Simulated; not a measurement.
# Pd4Sb4S4, a composed functional: a self-consistent calculation at fixed positions

Program: an electronic-structure code (development build), plane waves with its own PAW datasets. The cell is a known structure type with other elements put in, at an estimated volume. It was generated, and needn't be a real material.

## Input

Lengths are in Å, energies in eV and positions fractional. Keys for the starting density, mixing and convergence are left out.

```yaml
crystal:
  lattice:
    - [6.18517, 0.0, 0.0]
    - [0.0, 6.18517, 0.0]
    - [0.0, 0.0, 6.18517]
  atoms:
    - { symbol: Pd, position: [0.9997, 0.9997, 0.9997] }
    - { symbol: Pd, position: [0.5003, 0.0003, 0.4997] }
    - { symbol: Pd, position: [0.4997, 0.5003, 0.0003] }
    - { symbol: Pd, position: [0.0003, 0.4997, 0.5003] }
    - { symbol: Sb, position: [0.6129, 0.6129, 0.6129] }
    - { symbol: Sb, position: [0.8871, 0.3871, 0.1129] }
    - { symbol: Sb, position: [0.1129, 0.8871, 0.3871] }
    - { symbol: Sb, position: [0.3871, 0.1129, 0.8871] }
    - { symbol: S, position: [0.3919, 0.3919, 0.3919] }
    - { symbol: S, position: [0.1081, 0.6081, 0.8919] }
    - { symbol: S, position: [0.8919, 0.1081, 0.6081] }
    - { symbol: S, position: [0.6081, 0.8919, 0.1081] }
kpoints:
  mp_grid: { grid: [3, 3, 3], shift: [0.5, 0.5, 0.5] }
magnetization:
  spin_polarized: false
scf:
  occupations: { method: fermi_dirac }
  lower_state_search: "off"
hamiltonian:
  pseudopotentials: { kind: paw }
  xc: { exchange: { pbe: 0.25, rpw86: 0.75 }, correlation: lyp }
basis:
  ecutwfc: 420
```

## Result

- Free energy: -57745.8640 eV per cell, -4812.1553 eV per atom (its zero depends on the PAW datasets)
- Energy extrapolated to zero smearing: -57745.7691 eV per cell
- Valence electrons: 156
- k-points at the start of the run: 4
- Spin: not polarised

Electrons near each atom are the smooth valence density's integral over a sphere (radii in Å: Pd 1.40, Sb 1.40, S 1.32). The spheres may overlap, only waves up to 11 Å⁻¹ are summed, and the values aren't ionic charges.

| Atom | Electrons |
|---|---|
| Pd 1 | 17.46 |
| Pd 2 | 17.46 |
| Pd 3 | 17.46 |
| Pd 4 | 17.46 |
| Sb 5 | 13.28 |
| Sb 6 | 13.28 |
| Sb 7 | 13.28 |
| Sb 8 | 13.28 |
| S 9 | 5.45 |
| S 10 | 5.45 |
| S 11 | 5.45 |
| S 12 | 5.45 |

Long-wave Fourier components of the smooth valence density, as its integral over the cell times exp(-iG·r), in electrons:

| h k l | d, Å | Re | Im |
|---|---|---|---|
| 0 1 1 | 4.374 | 0.00 | -14.3 |
| 0 1 -1 | 4.374 | 0.00 | -14.3 |
| 1 0 1 | 4.374 | 0.00 | -14.3 |
| 1 0 -1 | 4.374 | 0.00 | 14.3 |
| 1 1 0 | 4.374 | 0.00 | -14.3 |
| 1 -1 0 | 4.374 | 0.00 | -14.3 |
| 1 1 1 | 3.571 | 28.6 | -7.83 |
| 1 1 -1 | 3.571 | 28.6 | 7.83 |
| 1 -1 1 | 3.571 | 28.6 | 7.83 |
| 1 -1 -1 | 3.571 | 28.6 | -7.83 |
| 0 0 2 | 3.093 | 55.6 | 0.00 |
| 0 2 0 | 3.093 | 55.6 | 0.00 |
| 2 0 0 | 3.093 | 55.6 | 0.00 |
| 0 1 2 | 2.766 | 0.00 | 17.7 |

This state isn't known to be the ground state.
